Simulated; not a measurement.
# C2Rh4B4Ce2, PBE: a self-consistent calculation at fixed positions

Program: an electronic-structure code (development build), plane waves with its own PAW datasets. The cell matches entry 1531790 of the Crystallography Open Database, at 0.983 times its volume per atom.

## Input

Lengths are in Å, energies in eV and positions fractional. Keys for the starting density, mixing and convergence are left out.

```yaml
crystal:
  lattice:
    - [-1.91076761, 1.91076761, 5.05958137]
    - [3.82153522, -3.82153522, 10.11916273]
    - [1.91076761, 1.91076761, -5.05958137]
  atoms:
    - { symbol: C, position: [0.0, 0.0, 0.0] }
    - { symbol: C, position: [0.0, 0.5, 0.0] }
    - { symbol: Rh, position: [0.75, 0.125, 0.5] }
    - { symbol: Rh, position: [0.75, 0.625, 0.5] }
    - { symbol: Rh, position: [0.25, 0.375, 0.5] }
    - { symbol: Rh, position: [0.25, 0.875, 0.5] }
    - { symbol: B, position: [0.14772, 0.07386, 0.0] }
    - { symbol: B, position: [0.14772, 0.57386, 0.0] }
    - { symbol: B, position: [0.85228, 0.42614, 0.0] }
    - { symbol: B, position: [0.85228, 0.92614, 0.0] }
    - { symbol: Ce, position: [0.5, 0.25, 0.0] }
    - { symbol: Ce, position: [0.5, 0.75, 0.0] }
kpoints:
  mp_grid: { grid: [5, 3, 7], shift: [0.5, 0.5, 0.5] }
magnetization:
  spin_polarized: true
scf:
  occupations: { method: fermi_dirac }
hamiltonian:
  pseudopotentials: { kind: paw }
  xc: pbe
basis:
  ecutwfc: 420
```

## Result

- Free energy: -39895.7917 eV per cell, -3324.6493 eV per atom (its zero depends on the PAW datasets)
- Energy extrapolated to zero smearing: -39895.6556 eV per cell
- Valence electrons: 112
- k-points at the start of the run: 53
- Spin: collinear, with every site's spin moment under 0.01 μB

Electrons near each atom are the smooth valence density's integral over a sphere (radii in Å: C 1.06, Rh 1.40, B 1.15, Ce 1.40). The spheres may overlap, only waves up to 11 Å⁻¹ are summed, and the values aren't ionic charges.

| Atom | Electrons |
|---|---|
| C 1 | 4.19 |
| C 2 | 4.19 |
| Rh 3 | 16.72 |
| Rh 4 | 16.72 |
| Rh 5 | 16.72 |
| Rh 6 | 16.72 |
| B 7 | 3.49 |
| B 8 | 3.49 |
| B 9 | 3.49 |
| B 10 | 3.49 |
| Ce 11 | 9.35 |
| Ce 12 | 9.35 |

Long-wave Fourier components of the smooth valence density, as its integral over the cell times exp(-iG·r), in electrons:

| h k l | d, Å | Re | Im |
|---|---|---|---|
| 1 2 -1 | 5.060 | -36.6 | 0.00 |
| 1 0 -1 | 3.575 | -2.02 | 0.00 |
| 0 2 -1 | 3.575 | -2.02 | 0.00 |
| 1 0 0 | 3.575 | -2.02 | 0.00 |
| 0 2 0 | 3.575 | -2.02 | 0.00 |
| 0 0 1 | 2.702 | -22.5 | 0.00 |
| 1 -2 0 | 2.702 | -22.5 | 0.00 |
| 2 4 -2 | 2.530 | 43.2 | 0.00 |
| 2 2 -2 | 2.529 | -6.21 | 0.00 |
| 2 2 -1 | 2.529 | -6.21 | 0.00 |
| 1 4 -2 | 2.529 | -6.21 | 0.00 |
| 1 4 -1 | 2.529 | -6.21 | 0.00 |
| 1 2 -2 | 2.384 | 42.0 | 0.00 |
| 2 0 -1 | 2.384 | 42.0 | 0.00 |

This state isn't known to be the ground state. An open f shell has many self-consistent states, and a run often ends in a higher one.
